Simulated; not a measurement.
# Ni4SnAs2, PBE: a self-consistent calculation at fixed positions

Program: an electronic-structure code (development build), plane waves with its own PAW datasets. The cell is a known structure type with other elements put in, then strained and with its atoms displaced. It was generated, and needn't be a real material.

## Input

Lengths are in Å, energies in eV and positions fractional. Keys for the starting density, mixing and convergence are left out.

```yaml
crystal:
  lattice:
    - [4.019271, 0.000551, 0.010737]
    - [-2.009158, 3.478937, -0.021384]
    - [-1.989667, 1.12534, 7.503719]
  atoms:
    - { symbol: Ni, position: [0.448635, 0.574699, 0.300628] }
    - { symbol: Ni, position: [0.55508, 0.389388, 0.680648] }
    - { symbol: Ni, position: [0.107845, 0.851895, 0.427729] }
    - { symbol: Ni, position: [0.82398, 0.11141, 0.56616] }
    - { symbol: Sn, position: [0.992482, 0.002022, 0.998947] }
    - { symbol: As, position: [0.286635, 0.773919, 0.773237] }
    - { symbol: As, position: [0.723173, 0.234952, 0.244774] }
kpoints:
  mp_grid: { grid: [5, 5, 3], shift: [0.5, 0.5, 0.0] }
magnetization:
  spin_polarized: false
scf:
  occupations: { method: gaussian, width: 0.045 }
hamiltonian:
  pseudopotentials: { kind: paw }
  xc: pbe
basis:
  ecutwfc: 420
```

## Result

- Free energy: -39094.9914 eV per cell, -5584.9988 eV per atom (its zero depends on the PAW datasets)
- Energy extrapolated to zero smearing: -39094.9874 eV per cell
- Valence electrons: 116
- k-points at the start of the run: 38
- Spin: not polarised

Electrons near each atom are the smooth valence density's integral over a sphere (radii in Å: Ni 1.38, Sn 1.40, As 1.40). The spheres may overlap, only waves up to 11 Å⁻¹ are summed, and the values aren't ionic charges.

| Atom | Electrons |
|---|---|
| Ni 1 | 17.89 |
| Ni 2 | 17.86 |
| Ni 3 | 17.70 |
| Ni 4 | 17.76 |
| Sn 5 | 12.13 |
| As 6 | 14.35 |
| As 7 | 14.36 |

Long-wave Fourier components of the smooth valence density, as its integral over the cell times exp(-iG·r), in electrons:

| h k l | d, Å | Re | Im |
|---|---|---|---|
| 0 0 1 | 7.514 | -28.6 | -1.39 |
| 0 0 2 | 3.757 | -15.0 | 0.85 |
| 0 1 0 | 3.443 | 7.36 | -0.65 |
| 1 0 0 | 3.440 | -4.93 | 4.75 |
| 1 -1 -1 | 3.434 | -3.08 | 6.81 |
| 1 -1 0 | 3.334 | 0.84 | -1.96 |
| 1 0 -1 | 3.326 | -0.64 | -2.85 |
| 0 1 1 | 3.316 | 2.12 | 4.51 |
| 0 1 -1 | 2.973 | -2.69 | -2.30 |
| 1 0 1 | 2.962 | 4.54 | -6.82 |
| 1 -1 -2 | 2.949 | 7.44 | 0.52 |
| 1 -1 1 | 2.767 | 10.1 | -1.13 |
| 1 0 -2 | 2.755 | 15.0 | -2.15 |
| 0 1 2 | 2.742 | 4.84 | 1.73 |

This state isn't known to be the ground state.
